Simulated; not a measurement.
# C2Rb2Pt, PBEsol: a self-consistent calculation at fixed positions

Program: an electronic-structure code (development build), plane waves with its own PAW datasets. The cell is a known structure type with other elements put in, at an estimated volume. It was generated, and needn't be a real material.

## Input

Lengths are in Å, energies in eV and positions fractional. Keys for the starting density, mixing and convergence are left out.

```yaml
crystal:
  lattice:
    - [5.571668, 0.0, 0.0]
    - [-2.785834, 4.825206, 0.0]
    - [0.0, 0.0, 5.175127]
  atoms:
    - { symbol: C, position: [0.0, 0.0, 0.3795] }
    - { symbol: C, position: [0.0, 0.0, 0.6205] }
    - { symbol: Rb, position: [0.3333, 0.6667, 0.2683] }
    - { symbol: Rb, position: [0.6667, 0.3333, 0.7317] }
    - { symbol: Pt, position: [0.0, 0.0, 0.0] }
kpoints:
  mp_grid: { grid: [4, 4, 4], shift: [0.0, 0.0, 0.5] }
magnetization:
  spin_polarized: false
scf:
  occupations: { method: cold, width: 0.1539 }
  lower_state_search: "off"
hamiltonian:
  pseudopotentials: { kind: paw }
  xc: pbesol
basis:
  ecutwfc: 420
```

## Result

- Free energy: -19311.1660 eV per cell, -3862.2332 eV per atom (its zero depends on the PAW datasets)
- Energy extrapolated to zero smearing: -19311.1660 eV per cell
- Valence electrons: 44
- k-points at the start of the run: 20
- Spin: not polarised

Electrons near each atom are the smooth valence density's integral over a sphere (radii in Å: C 1.06, Rb 1.40, Pt 1.40). The spheres may overlap, only waves up to 11 Å⁻¹ are summed, and the values aren't ionic charges.

| Atom | Electrons |
|---|---|
| C 1 | 4.36 |
| C 2 | 4.36 |
| Rb 3 | 7.46 |
| Rb 4 | 7.46 |
| Pt 5 | 17.28 |

Long-wave Fourier components of the smooth valence density, as its integral over the cell times exp(-iG·r), in electrons:

| h k l | d, Å | Re | Im |
|---|---|---|---|
| 0 0 1 | 5.175 | 8.75 | 0.00 |
| 1 -1 0 | 4.825 | 15.1 | 0.00 |
| 0 1 0 | 4.825 | 15.1 | 0.00 |
| 1 0 0 | 4.825 | 15.1 | 0.00 |
| 1 -1 1 | 3.529 | 17.7 | 0.00 |
| 1 -1 -1 | 3.529 | 0.36 | 0.00 |
| 0 1 1 | 3.529 | 17.7 | 0.00 |
| 0 1 -1 | 3.529 | 0.35 | 0.00 |
| 1 0 1 | 3.529 | 0.35 | 0.00 |
| 1 0 -1 | 3.529 | 17.7 | 0.00 |
| 1 -2 0 | 2.786 | 21.7 | 0.00 |
| 2 -1 0 | 2.786 | 21.7 | 0.00 |
| 1 1 0 | 2.786 | 21.7 | 0.00 |
| 0 0 2 | 2.588 | 3.07 | 0.00 |

This state isn't known to be the ground state.
